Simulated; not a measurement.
# N4C4Na4S4, PBE: a self-consistent calculation at fixed positions

Program: an electronic-structure code (development build), plane waves with its own PAW datasets. The cell is strained, with displaced atoms. It was generated, and needn't be a real material.

## Input

Lengths are in Å, energies in eV and positions fractional. Keys for the starting density, mixing and convergence are left out.

```yaml
crystal:
  lattice:
    - [3.876927, -0.008619, 0.027359]
    - [-0.011964, 5.488426, -0.064342]
    - [0.090018, -0.152509, 12.877622]
  atoms:
    - { symbol: "N", position: [0.245866, 0.703279, 0.066111] }
    - { symbol: "N", position: [0.244768, 0.793821, 0.564246] }
    - { symbol: "N", position: [0.751589, 0.288858, 0.938208] }
    - { symbol: "N", position: [0.749389, 0.212721, 0.434801] }
    - { symbol: C, position: [0.251676, 0.884102, 0.112289] }
    - { symbol: C, position: [0.256968, 0.619413, 0.614287] }
    - { symbol: C, position: [0.752917, 0.116702, 0.88886] }
    - { symbol: C, position: [0.765016, 0.380279, 0.385279] }
    - { symbol: Na, position: [0.245278, 0.939426, 0.392498] }
    - { symbol: Na, position: [0.250413, 0.563815, 0.892808] }
    - { symbol: Na, position: [0.745271, 0.06287, 0.609631] }
    - { symbol: Na, position: [0.742603, 0.437788, 0.106102] }
    - { symbol: S, position: [0.246828, 0.12153, 0.18745] }
    - { symbol: S, position: [0.251925, 0.380287, 0.68443] }
    - { symbol: S, position: [0.750382, 0.877415, 0.815073] }
    - { symbol: S, position: [0.755252, 0.616711, 0.314887] }
kpoints:
  mp_grid: { grid: [5, 4, 2], shift: [0.5, 0.5, 0.0] }
magnetization:
  spin_polarized: false
scf:
  occupations: { method: cold, width: 0.0236 }
  lower_state_search: "off"
hamiltonian:
  pseudopotentials: { kind: paw }
  xc: pbe
basis:
  ecutwfc: 420
```

## Result

- Free energy: -12098.3912 eV per cell, -756.1494 eV per atom (its zero depends on the PAW datasets)
- Energy extrapolated to zero smearing: -12098.3912 eV per cell
- Valence electrons: 96
- k-points at the start of the run: 20
- Spin: not polarised

Electrons near each atom are the smooth valence density's integral over a sphere (radii in Å: N 1.02, C 1.06, Na 1.40, S 1.32). The spheres may overlap, only waves up to 11 Å⁻¹ are summed, and the values aren't ionic charges.

| Atom | Electrons |
|---|---|
| N 1 | 5.43 |
| N 2 | 5.36 |
| N 3 | 5.47 |
| N 4 | 5.45 |
| C 5 | 5.02 |
| C 6 | 4.91 |
| C 7 | 5.10 |
| C 8 | 5.07 |
| Na 9 | 8.35 |
| Na 10 | 8.35 |
| Na 11 | 8.35 |
| Na 12 | 8.37 |
| S 13 | 5.77 |
| S 14 | 5.76 |
| S 15 | 5.78 |
| S 16 | 5.78 |

Long-wave Fourier components of the smooth valence density, as its integral over the cell times exp(-iG·r), in electrons:

| h k l | d, Å | Re | Im |
|---|---|---|---|
| 0 0 1 | 12.874 | 0.14 | -0.10 |
| 0 0 2 | 6.437 | 8.15 | -0.08 |
| 0 1 0 | 5.487 | -0.15 | -0.19 |
| 0 1 -1 | 5.091 | -14.2 | -0.12 |
| 0 1 1 | 5.006 | -14.9 | 0.33 |
| 0 0 3 | 4.291 | 0.92 | -0.10 |
| 0 1 -2 | 4.225 | -0.37 | -0.23 |
| 0 1 2 | 4.128 | -0.11 | -0.02 |
| 1 0 0 | 3.877 | 0.23 | 0.01 |
| 1 0 1 | 3.726 | -0.41 | -0.23 |
| 1 0 -1 | 3.698 | -0.26 | 0.65 |
| 0 1 -3 | 3.420 | -2.68 | -1.02 |
| 0 1 3 | 3.342 | -2.53 | -0.35 |
| 1 0 2 | 3.342 | -2.31 | 1.13 |

This state isn't known to be the ground state.
